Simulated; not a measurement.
# Cr2O4Tl2, PBE: a self-consistent calculation at fixed positions

Program: an electronic-structure code (development build), plane waves with its own PAW datasets. The cell is a known structure type with other elements put in, at an estimated volume. It was generated, and needn't be a real material.

## Input

Lengths are in Å, energies in eV and positions fractional. Keys for the starting density, mixing and convergence are left out.

```yaml
crystal:
  lattice:
    - [5.571619, 0.0, 0.0]
    - [-2.78581, 4.825168, 0.0]
    - [0.0, -3.216775, 4.891107]
  atoms:
    - { symbol: Cr, position: [0.372, 0.744, 0.116], spin: 3.0 }
    - { symbol: Cr, position: [0.628, 0.256, 0.884], spin: -3.0 }
    - { symbol: O, position: [0.5, 0.0, 0.5] }
    - { symbol: O, position: [0.5, 0.0, 0.0] }
    - { symbol: O, position: [0.0, 0.5, 0.0] }
    - { symbol: O, position: [0.5, 0.5, 0.0] }
    - { symbol: Tl, position: [0.124, 0.248, 0.372] }
    - { symbol: Tl, position: [0.876, 0.752, 0.628] }
kpoints:
  mp_grid: { grid: [4, 5, 4], shift: [0.5, 0.5, 0.0] }
magnetization:
  spin_polarized: true
  magnetic_field: 14.26
scf:
  occupations: { method: gaussian, width: 0.0382 }
hamiltonian:
  pseudopotentials: { kind: paw }
  xc: pbe
basis:
  ecutwfc: 420
```

## Result

- Free energy: -31912.7277 eV per cell, -3989.0910 eV per atom (its zero depends on the PAW datasets)
- Energy extrapolated to zero smearing: -31912.7252 eV per cell
- Valence electrons: 78
- k-points at the start of the run: 40
- Spin: collinear
- Total spin moment of the cell: about 0.1 μB

Electrons near each atom are the smooth valence density's integral over a sphere (radii in Å: Cr 1.40, O 0.95, Tl 1.40). The spheres may overlap, only waves up to 11 Å⁻¹ are summed, and the values aren't ionic charges. The spin moments are the program's own, from other spheres that don't overlap.

| Atom | Electrons | Spin moment, μB |
|---|---|---|
| Cr 1 | 15.61 | 0.91 |
| Cr 2 | 15.61 | -0.83 |
| O 3 | 5.63 | 0.00 |
| O 4 | 5.83 | 0.00 |
| O 5 | 5.82 | 0.00 |
| O 6 | 5.83 | 0.00 |
| Tl 7 | 11.16 | -0.01 |
| Tl 8 | 11.16 | 0.02 |

Long-wave Fourier components of the smooth valence density, as its integral over the cell times exp(-iG·r), in electrons:

| h k l | d, Å | Re | Im |
|---|---|---|---|
| 0 0 1 | 4.891 | 14.4 | 0.00 |
| 0 1 -1 | 4.584 | -12.9 | 0.00 |
| 1 -1 0 | 4.584 | -12.9 | 0.00 |
| 1 0 0 | 4.584 | -12.9 | 0.00 |
| 0 1 0 | 4.031 | -0.57 | 0.00 |
| 1 0 -1 | 4.031 | -0.57 | 0.00 |
| 1 -1 1 | 4.031 | -0.57 | 0.00 |
| 0 1 -2 | 2.920 | -31.5 | 0.00 |
| 1 -1 -1 | 2.920 | -31.5 | 0.00 |
| 1 0 1 | 2.920 | -31.5 | 0.00 |
| 1 1 -1 | 2.786 | 30.3 | 0.00 |
| 1 -2 1 | 2.786 | 30.3 | 0.00 |
| 2 -1 0 | 2.786 | 30.3 | 0.00 |
| 1 -1 2 | 2.507 | -5.52 | 0.00 |

This state isn't known to be the ground state.
